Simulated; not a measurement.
# F12Cu4, LDA: a self-consistent calculation at fixed positions

Program: an electronic-structure code (development build), plane waves with its own PAW datasets. The cell is a known structure type with other elements put in, at an estimated volume. It was generated, and needn't be a real material.

## Input

Lengths are in Å, energies in eV and positions fractional. Keys for the starting density, mixing and convergence are left out.

```yaml
crystal:
  lattice:
    - [5.477816, 0.0, 0.0]
    - [0.0, 7.460329, 0.0]
    - [0.0, 0.0, 4.855303]
  atoms:
    - { symbol: F, position: [0.1728, 0.0651, 0.6683] }
    - { symbol: F, position: [0.3272, 0.9349, 0.1683] }
    - { symbol: F, position: [0.6728, 0.4349, 0.8317] }
    - { symbol: F, position: [0.8272, 0.5651, 0.3317] }
    - { symbol: F, position: [0.8272, 0.9349, 0.3317] }
    - { symbol: F, position: [0.6728, 0.0651, 0.8317] }
    - { symbol: F, position: [0.3272, 0.5651, 0.1683] }
    - { symbol: F, position: [0.1728, 0.4349, 0.6683] }
    - { symbol: F, position: [0.0468, 0.25, 0.148] }
    - { symbol: F, position: [0.4532, 0.75, 0.648] }
    - { symbol: F, position: [0.5468, 0.25, 0.352] }
    - { symbol: F, position: [0.9532, 0.75, 0.852] }
    - { symbol: Cu, position: [0.3696, 0.25, 0.9668] }
    - { symbol: Cu, position: [0.1304, 0.75, 0.4668] }
    - { symbol: Cu, position: [0.8696, 0.25, 0.5332] }
    - { symbol: Cu, position: [0.6304, 0.75, 0.0332] }
kpoints:
  mp_grid: { grid: [4, 3, 4], shift: [0.0, 0.0, 0.0] }
magnetization:
  spin_polarized: false
scf:
  occupations: { method: fermi_dirac }
  lower_state_search: "off"
hamiltonian:
  pseudopotentials: { kind: paw }
  xc: lda
basis:
  ecutwfc: 420
```

## Result

- Free energy: -35725.2888 eV per cell, -2232.8306 eV per atom (its zero depends on the PAW datasets)
- Energy extrapolated to zero smearing: -35724.7686 eV per cell
- Valence electrons: 160
- k-points at the start of the run: 18
- Spin: not polarised

Electrons near each atom are the smooth valence density's integral over a sphere (radii in Å: F 0.96, Cu 1.40). The spheres may overlap, only waves up to 11 Å⁻¹ are summed, and the values aren't ionic charges.

| Atom | Electrons |
|---|---|
| F 1 | 6.48 |
| F 2 | 6.48 |
| F 3 | 6.48 |
| F 4 | 6.48 |
| F 5 | 6.48 |
| F 6 | 6.48 |
| F 7 | 6.48 |
| F 8 | 6.48 |
| F 9 | 6.55 |
| F 10 | 6.55 |
| F 11 | 6.55 |
| F 12 | 6.55 |
| Cu 13 | 18.00 |
| Cu 14 | 18.00 |
| Cu 15 | 18.00 |
| Cu 16 | 18.00 |

Long-wave Fourier components of the smooth valence density, as its integral over the cell times exp(-iG·r), in electrons:

| h k l | d, Å | Re | Im |
|---|---|---|---|
| 0 1 1 | 4.069 | 10.5 | 0.00 |
| 0 1 -1 | 4.069 | -10.5 | 0.00 |
| 0 2 0 | 3.730 | -53.0 | 0.00 |
| 1 0 1 | 3.634 | -38.1 | 0.00 |
| 1 0 -1 | 3.634 | -38.1 | 0.00 |
| 1 1 1 | 3.267 | -38.3 | 0.00 |
| 1 1 -1 | 3.267 | -38.3 | 0.00 |
| 1 -1 1 | 3.267 | 38.3 | 0.00 |
| 1 -1 -1 | 3.267 | 38.3 | 0.00 |
| 2 0 0 | 2.739 | -9.73 | 0.00 |
| 1 2 1 | 2.603 | 18.4 | 0.00 |
| 1 2 -1 | 2.603 | 18.4 | 0.00 |
| 1 -2 1 | 2.603 | 18.4 | 0.00 |
| 1 -2 -1 | 2.603 | 18.4 | 0.00 |

This state isn't known to be the ground state.
